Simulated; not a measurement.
# P2Ho2Ag2, PBE +U: a self-consistent calculation at fixed positions

Program: an electronic-structure code (development build), plane waves with its own PAW datasets. The cell is a known structure type with other elements put in, at an estimated volume. It was generated, and needn't be a real material.

## Input

Lengths are in Å, energies in eV and positions fractional. Keys for the starting density, mixing and convergence are left out.

```yaml
crystal:
  lattice:
    - [4.28248239, 0.0, 0.0]
    - [-2.14124169, 3.70874248, 0.0]
    - [0.0, 0.0, 7.99383784]
  atoms:
    - { symbol: P, position: [0.3333, 0.6667, 0.25] }
    - { symbol: P, position: [0.6666, 0.3333, 0.75] }
    - { symbol: Ho, position: [0.0, 0.0, 0.0], spin: 4.0 }
    - { symbol: Ho, position: [0.0, 0.0, 0.5], spin: -4.0 }
    - { symbol: Ag, position: [0.3333, 0.6667, 0.75] }
    - { symbol: Ag, position: [0.6666, 0.3333, 0.25] }
kpoints:
  mp_grid: { grid: [5, 5, 3], shift: [0.0, 0.0, 0.5] }
magnetization:
  spin_polarized: true
scf:
  occupations: { method: fermi_dirac }
hamiltonian:
  pseudopotentials: { kind: paw }
  xc: pbe
  hubbard:
    projectors: all-electron-ortho-atomic
    sites: [{ species: Ho, l: f, u_eff: 7.41 }]
basis:
  ecutwfc: 420
```

## Result

- Free energy: -39334.1803 eV per cell, -6555.6967 eV per atom (its zero depends on the PAW datasets)
- Energy extrapolated to zero smearing: -39334.1634 eV per cell
- Valence electrons: 90
- k-points at the start of the run: 38 (the crystal's symmetry wasn't imposed)
- Spin: collinear
- Total spin moment of the cell: about 0.0 μB

Electrons near each atom are the smooth valence density's integral over a sphere (radii in Å: P 1.39, Ho 1.40, Ag 1.40). The spheres may overlap, only waves up to 11 Å⁻¹ are summed, and the values aren't ionic charges. The spin moments are the program's own, from other spheres that don't overlap.

| Atom | Electrons | Spin moment, μB |
|---|---|---|
| P 1 | 4.64 | 0.00 |
| P 2 | 4.64 | 0.00 |
| Ho 3 | 18.99 | 3.03 |
| Ho 4 | 18.99 | -3.03 |
| Ag 5 | 18.31 | 0.00 |
| Ag 6 | 18.31 | 0.00 |

Long-wave Fourier components of the smooth valence density, as its integral over the cell times exp(-iG·r), in electrons:

| h k l | d, Å | Re | Im |
|---|---|---|---|
| 0 0 2 | 3.997 | -3.48 | 0.00 |
| 0 1 0 | 3.709 | 13.9 | 0.00 |
| 1 -1 0 | 3.709 | 13.9 | -0.01 |
| 1 0 0 | 3.709 | 13.9 | -0.01 |
| 0 1 1 | 3.364 | -19.6 | 0.00 |
| 0 1 -1 | 3.364 | 19.6 | 0.00 |
| 1 -1 1 | 3.364 | -19.6 | -0.01 |
| 1 -1 -1 | 3.364 | 19.6 | 0.01 |
| 1 0 1 | 3.364 | 19.6 | 0.01 |
| 1 0 -1 | 3.364 | -19.6 | -0.01 |
| 0 1 2 | 2.719 | 38.6 | 0.00 |
| 0 1 -2 | 2.719 | 38.6 | 0.00 |
| 1 -1 2 | 2.719 | 38.6 | 0.00 |
| 1 -1 -2 | 2.719 | 38.6 | 0.00 |

This state isn't known to be the ground state. An open f shell has many self-consistent states, and a run often ends in a higher one.
